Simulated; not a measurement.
# Cl2Ni4F2, PBE with spin-orbit coupling: a self-consistent calculation at fixed positions

Program: an electronic-structure code (development build), plane waves with its own PAW datasets. The cell is a known structure type with other elements put in, at an estimated volume. It was generated, and needn't be a real material.

## Input

Lengths are in Å, energies in eV and positions fractional. Keys for the starting density, mixing and convergence are left out.

```yaml
crystal:
  lattice:
    - [0.0, 4.42955975, 0.0]
    - [4.42955975, 0.0, 0.0]
    - [2.21477987, 2.21477987, -5.31314447]
  atoms:
    - { symbol: Cl, position: [0.5, 0.5, 0.0] }
    - { symbol: Cl, position: [0.25, 0.75, 0.5] }
    - { symbol: Ni, position: [0.1595, 0.1595, 0.681], spin: 2, spin_axis: [0.0, 1.0, 0.0] }
    - { symbol: Ni, position: [0.9095, 0.4095, 0.181], spin: 2, spin_axis: [0.0, 1.0, 0.0] }
    - { symbol: Ni, position: [0.5905, 0.0905, 0.819], spin: 2, spin_axis: [0.0, 1.0, 0.0] }
    - { symbol: Ni, position: [0.8405, 0.8405, 0.319], spin: 2, spin_axis: [0.0, 1.0, 0.0] }
    - { symbol: F, position: [0.0, 0.0, 0.0] }
    - { symbol: F, position: [0.75, 0.25, 0.5] }
kpoints:
  mp_grid: { grid: [5, 5, 4], shift: [0.0, 0.0, 0.0] }
magnetization:
  noncollinear: true
  spin_orbit: true
scf:
  occupations: { method: fermi_dirac, width: 0.0488 }
hamiltonian:
  pseudopotentials: { kind: paw_fr }
  xc: pbe
basis:
  ecutwfc: 420
```

## Result

The moments were held by a constraint that the input above leaves out: spin_locking {"lock_directions": true}.

- Free energy: -27129.6028 eV per cell, -3391.2004 eV per atom (its zero depends on the PAW datasets)
- Energy extrapolated to zero smearing: -27129.5776 eV per cell
- Valence electrons: 100
- k-points at the start of the run: 51
- Spin: spinor wavefunctions
- Total spin moment of the cell: about (0.0, 4.0, 0.0) μB

Electrons near each atom are the smooth valence density's integral over a sphere (radii in Å: Cl 1.28, Ni 1.38, F 0.96). The spheres may overlap, only waves up to 11 Å⁻¹ are summed, and the values aren't ionic charges. The spin moments are the program's own, under a smooth weight round each atom that overlaps its neighbours', so an atom can show some of a neighbour's spin and they needn't add up to the total.

| Atom | Electrons | Spin moment (x, y, z), μB |
|---|---|---|
| Cl 1 | 6.30 | 0.00, 0.08, 0.00 |
| Cl 2 | 6.30 | 0.00, 0.08, 0.00 |
| Ni 3 | 18.19 | 0.00, 0.91, 0.00 |
| Ni 4 | 18.19 | 0.00, 0.90, 0.00 |
| Ni 5 | 18.19 | 0.00, 0.91, 0.00 |
| Ni 6 | 18.19 | 0.00, 0.90, 0.00 |
| F 7 | 6.93 | 0.00, 0.25, 0.00 |
| F 8 | 6.93 | 0.00, 0.25, 0.00 |

Long-wave Fourier components of the smooth valence density, as its integral over the cell times exp(-iG·r), in electrons:

| h k l | d, Å | Re | Im |
|---|---|---|---|
| 0 1 0 | 4.089 | 17.7 | -17.7 |
| 0 1 1 | 4.089 | 17.7 | 17.7 |
| 1 0 0 | 4.089 | 17.7 | 17.7 |
| 1 0 1 | 4.089 | 17.7 | -17.7 |
| 0 1 2 | 2.766 | -23.9 | 23.9 |
| 0 1 -1 | 2.766 | -23.9 | -23.9 |
| 1 0 2 | 2.766 | -23.9 | -23.9 |
| 1 0 -1 | 2.766 | -23.9 | 23.9 |
| 1 -1 1 | 2.698 | -5.53 | 0.00 |
| 1 -1 -1 | 2.698 | -5.53 | 0.00 |
| 1 1 0 | 2.698 | -5.53 | 0.00 |
| 1 1 2 | 2.698 | -5.53 | 0.00 |
| 0 0 2 | 2.657 | -17.7 | 0.00 |
| 0 2 1 | 2.215 | 58.0 | 0.00 |
